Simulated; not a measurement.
# LaSn2O4Bi, PBE: a self-consistent calculation at fixed positions

Program: an electronic-structure code (development build), plane waves with its own PAW datasets. The cell is a crystal's, with a point defect. It was generated, and needn't be a real material.

## Input

Lengths are in Å, energies in eV and positions fractional. Keys for the starting density, mixing and convergence are left out.

```yaml
crystal:
  lattice:
    - [3.765581, -0.032452, 0.006914]
    - [-0.032452, 3.81827, 0.074791]
    - [0.016687, 0.180502, 9.009279]
  atoms:
    - { symbol: La, position: [0.999842, 0.003986, 0.997967] }
    - { symbol: Sn, position: [0.501209, 0.503044, 0.733389] }
    - { symbol: Sn, position: [0.506465, 0.489845, 0.267858] }
    - { symbol: O, position: [0.49721, 0.000496, 0.842559] }
    - { symbol: O, position: [0.003998, 0.497173, 0.841643] }
    - { symbol: O, position: [0.499808, 0.996784, 0.155535] }
    - { symbol: O, position: [0.003635, 0.50058, 0.153099] }
    - { symbol: Bi, position: [0.997596, 0.999418, 0.497468] }
kpoints:
  mp_grid: { grid: [5, 5, 2], shift: [0.5, 0.0, 0.0] }
magnetization:
  spin_polarized: false
scf:
  occupations: { method: fermi_dirac }
  lower_state_search: "off"
hamiltonian:
  pseudopotentials: { kind: paw }
  xc: pbe
basis:
  ecutwfc: 420
```

## Result

- Free energy: -32967.3459 eV per cell, -4120.9182 eV per atom (its zero depends on the PAW datasets)
- Energy extrapolated to zero smearing: -32967.3008 eV per cell
- Valence electrons: 78
- k-points at the start of the run: 26
- Spin: not polarised

Electrons near each atom are the smooth valence density's integral over a sphere (radii in Å: La 1.40, Sn 1.40, O 0.95, Bi 1.40). The spheres may overlap, only waves up to 11 Å⁻¹ are summed, and the values aren't ionic charges.

| Atom | Electrons |
|---|---|
| La 1 | 8.56 |
| Sn 2 | 12.37 |
| Sn 3 | 12.32 |
| O 4 | 5.76 |
| O 5 | 5.77 |
| O 6 | 5.75 |
| O 7 | 5.75 |
| Bi 8 | 12.72 |

Long-wave Fourier components of the smooth valence density, as its integral over the cell times exp(-iG·r), in electrons:

| h k l | d, Å | Re | Im |
|---|---|---|---|
| 0 0 1 | 9.004 | 6.11 | 0.06 |
| 0 0 2 | 4.502 | -11.1 | 0.48 |
| 0 1 0 | 3.816 | -3.60 | -0.52 |
| 1 0 0 | 3.765 | -3.61 | 0.28 |
| 0 1 1 | 3.564 | -2.31 | -0.26 |
| 1 0 1 | 3.479 | -1.31 | -0.40 |
| 1 0 -1 | 3.469 | -2.06 | -0.34 |
| 0 1 -1 | 3.464 | -1.15 | 0.05 |
| 0 0 3 | 3.001 | -16.2 | -0.88 |
| 0 1 2 | 2.969 | 27.7 | 0.58 |
| 1 0 2 | 2.894 | 26.8 | 0.02 |
| 1 0 -2 | 2.882 | 26.7 | -0.29 |
| 0 1 -2 | 2.856 | 25.9 | -0.03 |
| 1 -1 0 | 2.703 | 8.17 | -0.26 |

This state isn't known to be the ground state.
